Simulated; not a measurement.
# Ir4Si4, r2SCAN with spin-orbit coupling: a self-consistent calculation at fixed positions

Program: an electronic-structure code (development build), plane waves with its own PAW datasets. The cell is strained, with displaced atoms. It was generated, and needn't be a real material.

## Input

Lengths are in Å, energies in eV and positions fractional. Keys for the starting density, mixing and convergence are left out.

```yaml
crystal:
  lattice:
    - [5.541455, 0.063835, -0.021021]
    - [0.036998, 3.169197, -0.042284]
    - [-0.023747, -0.082415, 6.251954]
  atoms:
    - { symbol: Ir, position: [0.496982, 0.799385, 0.194868], spin: 1, spin_axis: [-0.0038, -0.01318, 0.99991] }
    - { symbol: Ir, position: [0.997152, 0.791575, 0.277234], spin: 1, spin_axis: [-0.0038, -0.01318, 0.99991] }
    - { symbol: Ir, position: [0.504363, 0.306222, 0.827832], spin: 1, spin_axis: [-0.0038, -0.01318, 0.99991] }
    - { symbol: Ir, position: [0.002544, 0.256375, 0.709714], spin: 1, spin_axis: [-0.0038, -0.01318, 0.99991] }
    - { symbol: Si, position: [0.340386, 0.209654, 0.422089] }
    - { symbol: Si, position: [0.841357, 0.176017, 0.053837] }
    - { symbol: Si, position: [0.678617, 0.71896, 0.582215] }
    - { symbol: Si, position: [0.189697, 0.723964, 0.943555] }
kpoints:
  mp_grid: { grid: [3, 6, 3], shift: [0.5, 0.0, 0.0] }
magnetization:
  noncollinear: true
  spin_orbit: true
scf:
  occupations: { method: fermi_dirac }
hamiltonian:
  pseudopotentials: { kind: paw_fr }
  xc: r2scan
basis:
  ecutwfc: 500
```

## Result

- Free energy: -50254.0793 eV per cell, -6281.7599 eV per atom (its zero depends on the PAW datasets)
- Energy extrapolated to zero smearing: -50254.0275 eV per cell
- Valence electrons: 84
- k-points at the start of the run: 54
- Spin: spinor wavefunctions
- Total spin moment of the cell: about (0.0, 0.0, 0.1) μB

Electrons near each atom are the smooth valence density's integral over a sphere (radii in Å: Ir 1.40, Si 1.40). The spheres may overlap, only waves up to 11 Å⁻¹ are summed, and the values aren't ionic charges. The spin moments are the program's own, under a smooth weight round each atom that overlaps its neighbours', so an atom can show some of a neighbour's spin and they needn't add up to the total.

| Atom | Electrons | Spin moment (x, y, z), μB |
|---|---|---|
| Ir 1 | 16.59 | 0.00, 0.00, 0.00 |
| Ir 2 | 16.52 | 0.00, 0.00, -0.05 |
| Ir 3 | 16.49 | 0.00, 0.00, 0.00 |
| Ir 4 | 16.38 | 0.00, 0.00, 0.10 |
| Si 5 | 4.23 | 0.00, 0.00, 0.00 |
| Si 6 | 4.76 | 0.00, 0.00, 0.00 |
| Si 7 | 3.93 | 0.00, 0.00, 0.00 |
| Si 8 | 4.54 | 0.00, 0.00, 0.00 |

Long-wave Fourier components of the smooth valence density, as the integral over the cell of the density times exp(-iG·r), in electrons:

| h k l | d, Å | Re | Im |
|---|---|---|---|
| 0 0 1 | 6.250 | 6.22 | -1.03 |
| 1 0 0 | 5.540 | -0.14 | 0.06 |
| 1 0 -1 | 4.161 | -11.5 | -0.65 |
| 1 0 1 | 4.131 | -12.7 | 0.33 |
| 0 1 0 | 3.168 | 2.35 | -0.08 |
| 0 0 2 | 3.125 | -29.7 | 0.41 |
| 0 1 -1 | 2.856 | -33.8 | 8.78 |
| 0 1 1 | 2.796 | 31.7 | -9.00 |
| 1 1 0 | 2.778 | 2.68 | -0.43 |
| 2 0 0 | 2.770 | 35.0 | 0.27 |
| 1 0 -2 | 2.730 | -5.73 | 3.21 |
| 1 -1 0 | 2.723 | 2.29 | 0.47 |
| 1 0 2 | 2.714 | -2.73 | -3.35 |
| 1 1 -1 | 2.564 | 0.58 | -0.50 |

This state isn't known to be the ground state.
